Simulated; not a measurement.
# AgRhHg2As2S6, a composed functional: a self-consistent calculation at fixed positions

Program: an electronic-structure code (development build), plane waves with its own PAW datasets. The cell is a crystal's, with a point defect. It was generated, and needn't be a real material.

## Input

Lengths are in Å, energies in eV and positions fractional. Keys for the starting density, mixing and convergence are left out.

```yaml
crystal:
  lattice:
    - [-7.408915, 0.056459, -0.07532]
    - [-1.282636, -5.51648, 2.925345]
    - [-1.365039, 5.53605, 2.923369]
  atoms:
    - { symbol: Ag, position: [0.743558, 0.970289, 0.033929] }
    - { symbol: Rh, position: [0.277016, 0.011066, 0.963046] }
    - { symbol: Hg, position: [0.204524, 0.722515, 0.355937] }
    - { symbol: Hg, position: [0.697785, 0.353024, 0.727886] }
    - { symbol: As, position: [0.728658, 0.65675, 0.344312] }
    - { symbol: As, position: [0.209608, 0.354643, 0.675818] }
    - { symbol: S, position: [0.544859, 0.417111, 0.439231] }
    - { symbol: S, position: [0.076186, 0.456111, 0.4272] }
    - { symbol: S, position: [0.025708, 0.164704, 0.741977] }
    - { symbol: S, position: [0.527098, 0.765193, 0.18023] }
    - { symbol: S, position: [0.572405, 0.01743, 0.771252] }
    - { symbol: S, position: [0.052704, 0.753128, 0.033039] }
kpoints:
  mp_grid: { grid: [3, 4, 4], shift: [0.5, 0.5, 0.5] }
magnetization:
  spin_polarized: false
scf:
  occupations: { method: fermi_dirac }
  lower_state_search: "off"
hamiltonian:
  pseudopotentials: { kind: paw }
  xc: { exchange: r2scan, correlation: pbe }
basis:
  ecutwfc: 500
```

## Result

- Free energy: -56832.9463 eV per cell, -4736.0789 eV per atom (its zero depends on the PAW datasets)
- Energy extrapolated to zero smearing: -56832.8640 eV per cell
- Valence electrons: 142
- k-points at the start of the run: 24
- Spin: not polarised

Electrons near each atom are the smooth valence density's integral over a sphere (radii in Å: Ag 1.40, Rh 1.40, Hg 1.40, As 1.40, S 1.32). The spheres may overlap, only waves up to 11 Å⁻¹ are summed, and the values aren't ionic charges.

| Atom | Electrons |
|---|---|
| Ag 1 | 18.17 |
| Rh 2 | 15.99 |
| Hg 3 | 18.75 |
| Hg 4 | 18.62 |
| As 5 | 14.07 |
| As 6 | 14.35 |
| S 7 | 5.33 |
| S 8 | 5.47 |
| S 9 | 5.59 |
| S 10 | 5.53 |
| S 11 | 5.54 |
| S 12 | 5.47 |

Long-wave Fourier components of the smooth valence density, as its integral over the cell times exp(-iG·r), in electrons:

| h k l | d, Å | Re | Im |
|---|---|---|---|
| 1 0 0 | 6.780 | -2.59 | 1.96 |
| 0 1 -1 | 5.526 | -4.36 | 1.14 |
| 0 1 0 | 5.188 | 1.61 | 6.80 |
| 0 0 1 | 5.188 | 2.92 | 4.36 |
| 1 0 1 | 5.109 | -5.12 | 6.44 |
| 1 1 0 | 5.061 | 0.67 | 0.84 |
| 1 -1 1 | 4.313 | 4.23 | 1.13 |
| 1 1 -1 | 4.255 | -12.2 | 1.18 |
| 1 -1 0 | 3.563 | -6.38 | -3.96 |
| 1 0 -1 | 3.546 | -2.69 | 9.08 |
| 2 0 1 | 3.472 | -1.94 | 12.5 |
| 2 1 0 | 3.442 | -5.18 | 9.94 |
| 2 0 0 | 3.390 | -51.9 | -31.5 |
| 1 1 1 | 3.208 | -1.45 | 1.94 |

This state isn't known to be the ground state.
